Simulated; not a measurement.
# Li4S4Ni2, r2SCAN: a self-consistent calculation at fixed positions

Program: an electronic-structure code (development build), plane waves with its own PAW datasets. The cell is a known structure type with other elements put in, at an estimated volume. It was generated, and needn't be a real material.

## Input

Lengths are in Å, energies in eV and positions fractional. Keys for the starting density, mixing and convergence are left out.

```yaml
crystal:
  lattice:
    - [0.0, 6.4367102, 0.0]
    - [4.11537063, 0.0, 0.0]
    - [2.05768481, 1.60917755, -5.28215924]
  atoms:
    - { symbol: Li, position: [0.35935, 0.7187, 0.5626] }
    - { symbol: Li, position: [0.85935, 0.7187, 0.5626] }
    - { symbol: Li, position: [0.14065, 0.2813, 0.4374] }
    - { symbol: Li, position: [0.64065, 0.2813, 0.4374] }
    - { symbol: S, position: [0.32135, 0.1427, 0.7146] }
    - { symbol: S, position: [0.82135, 0.1427, 0.7146] }
    - { symbol: S, position: [0.17865, 0.8573, 0.2854] }
    - { symbol: S, position: [0.67865, 0.8573, 0.2854] }
    - { symbol: Ni, position: [0.0, 0.0, 0.0] }
    - { symbol: Ni, position: [0.5, 0.0, 0.0] }
kpoints:
  mp_grid: { grid: [3, 5, 4], shift: [0.5, 0.5, 0.5] }
magnetization:
  spin_polarized: true
scf:
  occupations: { method: fermi_dirac }
hamiltonian:
  pseudopotentials: { kind: paw }
  xc: r2scan
basis:
  ecutwfc: 500
```

## Result

- Free energy: -16142.3917 eV per cell, -1614.2392 eV per atom (its zero depends on the PAW datasets)
- Energy extrapolated to zero smearing: -16142.3860 eV per cell
- Valence electrons: 72
- k-points at the start of the run: 30
- Spin: collinear, with every site's spin moment under 0.01 μB

Electrons near each atom are the smooth valence density's integral over a sphere (radii in Å: Li 1.40, S 1.32, Ni 1.38). The spheres may overlap, only waves up to 11 Å⁻¹ are summed, and the values aren't ionic charges.

| Atom | Electrons |
|---|---|
| Li 1 | 3.69 |
| Li 2 | 3.69 |
| Li 3 | 3.69 |
| Li 4 | 3.69 |
| S 5 | 5.67 |
| S 6 | 5.67 |
| S 7 | 5.67 |
| S 8 | 5.67 |
| Ni 9 | 18.01 |
| Ni 10 | 18.01 |

Long-wave Fourier components of the smooth valence density, as its integral over the cell times exp(-iG·r), in electrons:

| h k l | d, Å | Re | Im |
|---|---|---|---|
| 0 0 1 | 5.282 | 19.3 | 0.00 |
| 0 1 0 | 3.835 | 37.4 | 0.00 |
| 0 1 1 | 3.835 | 37.4 | 0.00 |
| 2 0 0 | 3.079 | 19.1 | 0.00 |
| 2 0 1 | 3.079 | 19.1 | 0.00 |
| 0 1 2 | 2.676 | 21.7 | 0.00 |
| 0 1 -1 | 2.676 | 21.7 | 0.00 |
| 0 0 2 | 2.641 | 23.1 | 0.00 |
| 2 1 1 | 2.535 | 24.2 | 0.00 |
| 2 -1 0 | 2.535 | 24.2 | 0.00 |
| 2 0 2 | 2.376 | 33.5 | 0.00 |
| 2 0 -1 | 2.376 | 33.5 | 0.00 |
| 2 1 0 | 2.286 | 18.7 | 0.00 |
| 2 1 2 | 2.286 | 18.7 | 0.00 |

This state isn't known to be the ground state.
